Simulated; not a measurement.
# CNBH4, PBE: a self-consistent calculation at fixed positions

Program: an electronic-structure code (development build), plane waves with its own PAW datasets. The system is an isolated atom, molecule or cluster in a periodic box.

## Input

Lengths are in Å, energies in eV and positions fractional. Keys for the starting density, mixing and convergence are left out.

```yaml
crystal:
  lattice:
    - [12.450901, 0.0, 0.0]
    - [0.0, 11.679933, 0.0]
    - [0.0, 0.0, 12.906899]
  atoms:
    - { symbol: C, position: [0.5409424, 0.559704658, 0.579856304] }
    - { symbol: "N", position: [0.533444266, 0.530628255, 0.484186481] }
    - { symbol: B, position: [0.425422805, 0.492393074, 0.439874441] }
    - { symbol: H, position: [0.614930506, 0.589512851, 0.612550105] }
    - { symbol: H, position: [0.47055278, 0.557901256, 0.628534916] }
    - { symbol: H, position: [0.385069494, 0.410487149, 0.470487972] }
    - { symbol: H, position: [0.388286444, 0.54293198, 0.371465084] }
kpoints:
  mp_grid: { grid: [1, 1, 1], shift: [0.0, 0.0, 0.0] }
magnetization:
  spin_polarized: false
scf:
  occupations: { method: fermi_dirac }
  lower_state_search: "off"
hamiltonian:
  pseudopotentials: { kind: paw }
  xc: pbe
basis:
  ecutwfc: 420
```

## Result

- Free energy: -853.4559 eV per cell, -121.9223 eV per atom (its zero depends on the PAW datasets)
- Energy extrapolated to zero smearing: -853.4559 eV per cell
- Valence electrons: 16
- k-points at the start of the run: 1
- Spin: not polarised

Electrons near each atom are the smooth valence density's integral over a sphere (radii in Å: C 1.06, N 1.02, B 1.15, H 0.66). The spheres may overlap, only waves up to 11 Å⁻¹ are summed, and the values aren't ionic charges.

| Atom | Electrons |
|---|---|
| C 1 | 4.76 |
| N 2 | 5.28 |
| B 3 | 3.46 |
| H 4 | 0.90 |
| H 5 | 0.90 |
| H 6 | 0.83 |
| H 7 | 0.82 |

Long-wave Fourier components of the smooth valence density, as its integral over the cell times exp(-iG·r), in electrons:

| h k l | d, Å | Re | Im |
|---|---|---|---|
| 0 0 1 | 12.907 | -14.0 | 0.64 |
| 1 0 0 | 12.451 | -14.2 | -0.05 |
| 0 1 0 | 11.680 | -14.7 | 2.78 |
| 1 0 1 | 8.961 | 10.9 | -0.82 |
| 1 0 -1 | 8.961 | 14.1 | 0.72 |
| 0 1 1 | 8.660 | 11.8 | -2.69 |
| 0 1 -1 | 8.660 | 13.9 | -1.81 |
| 1 1 0 | 8.518 | 12.0 | -2.54 |
| 1 -1 0 | 8.518 | 14.1 | 2.67 |
| 1 1 1 | 7.110 | -8.18 | 2.44 |
| 1 1 -1 | 7.110 | -12.9 | 1.93 |
| 1 -1 1 | 7.110 | -11.9 | -1.19 |
| 1 -1 -1 | 7.110 | -13.0 | -3.01 |
| 0 0 2 | 6.453 | 9.18 | -0.73 |

This state isn't known to be the ground state.
